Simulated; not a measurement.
# Ti2S2, PBE: a self-consistent calculation at fixed positions

Program: an electronic-structure code (development build), plane waves with its own PAW datasets. The cell is a known structure type with other elements put in, at an estimated volume. It was generated, and needn't be a real material.

## Input

Lengths are in Å, energies in eV and positions fractional. Keys for the starting density, mixing and convergence are left out.

```yaml
crystal:
  lattice:
    - [2.68183368, 2.68183368, 0.0]
    - [-2.68183368, 2.68183368, 0.0]
    - [0.0, 0.0, 5.36366736]
  atoms:
    - { symbol: Ti, position: [0.0, 0.0, 0.0], spin: 1.0 }
    - { symbol: Ti, position: [0.5, 0.5, 0.5], spin: -1.0 }
    - { symbol: S, position: [0.0, 0.0, 0.5] }
    - { symbol: S, position: [0.5, 0.5, 0.0] }
kpoints:
  mp_grid: { grid: [5, 5, 4], shift: [0.5, 0.5, 0.5] }
magnetization:
  spin_polarized: true
scf:
  occupations: { method: fermi_dirac, width: 0.0575 }
hamiltonian:
  pseudopotentials: { kind: paw }
  xc: pbe
basis:
  ecutwfc: 420
```

## Result

- Free energy: -6807.4057 eV per cell, -1701.8514 eV per atom (its zero depends on the PAW datasets)
- Energy extrapolated to zero smearing: -6807.3690 eV per cell
- Valence electrons: 36
- k-points at the start of the run: 12
- Spin: collinear
- Total spin moment of the cell: about 0.0 μB

Electrons near each atom are the smooth valence density's integral over a sphere (radii in Å: Ti 1.40, S 1.32). The spheres may overlap, only waves up to 11 Å⁻¹ are summed, and the values aren't ionic charges. The spin moments are the program's own, from other spheres that don't overlap.

| Atom | Electrons | Spin moment, μB |
|---|---|---|
| Ti 1 | 10.61 | 1.04 |
| Ti 2 | 10.61 | -1.04 |
| S 3 | 5.39 | 0.00 |
| S 4 | 5.39 | 0.00 |

Long-wave Fourier components of the smooth valence density, as the integral over the cell of the density times exp(-iG·r), in electrons:

| h k l | d, Å | Re | Im |
|---|---|---|---|
| 0 1 1 | 3.097 | 9.34 | 0.00 |
| 0 1 -1 | 3.097 | 9.34 | 0.00 |
| 1 0 1 | 3.097 | 9.34 | 0.00 |
| 1 0 -1 | 3.097 | 9.34 | 0.00 |
| 0 0 2 | 2.682 | 17.4 | 0.00 |
| 1 1 0 | 2.682 | 17.4 | 0.00 |
| 1 -1 0 | 2.682 | 17.4 | 0.00 |
| 0 2 0 | 1.896 | 10.3 | 0.00 |
| 1 1 2 | 1.896 | 10.3 | 0.00 |
| 1 1 -2 | 1.896 | 10.3 | 0.00 |
| 1 -1 2 | 1.896 | 10.3 | 0.00 |
| 1 -1 -2 | 1.896 | 10.3 | 0.00 |
| 2 0 0 | 1.896 | 10.3 | 0.00 |
| 0 1 3 | 1.617 | 6.84 | 0.00 |

This state isn't known to be the ground state.
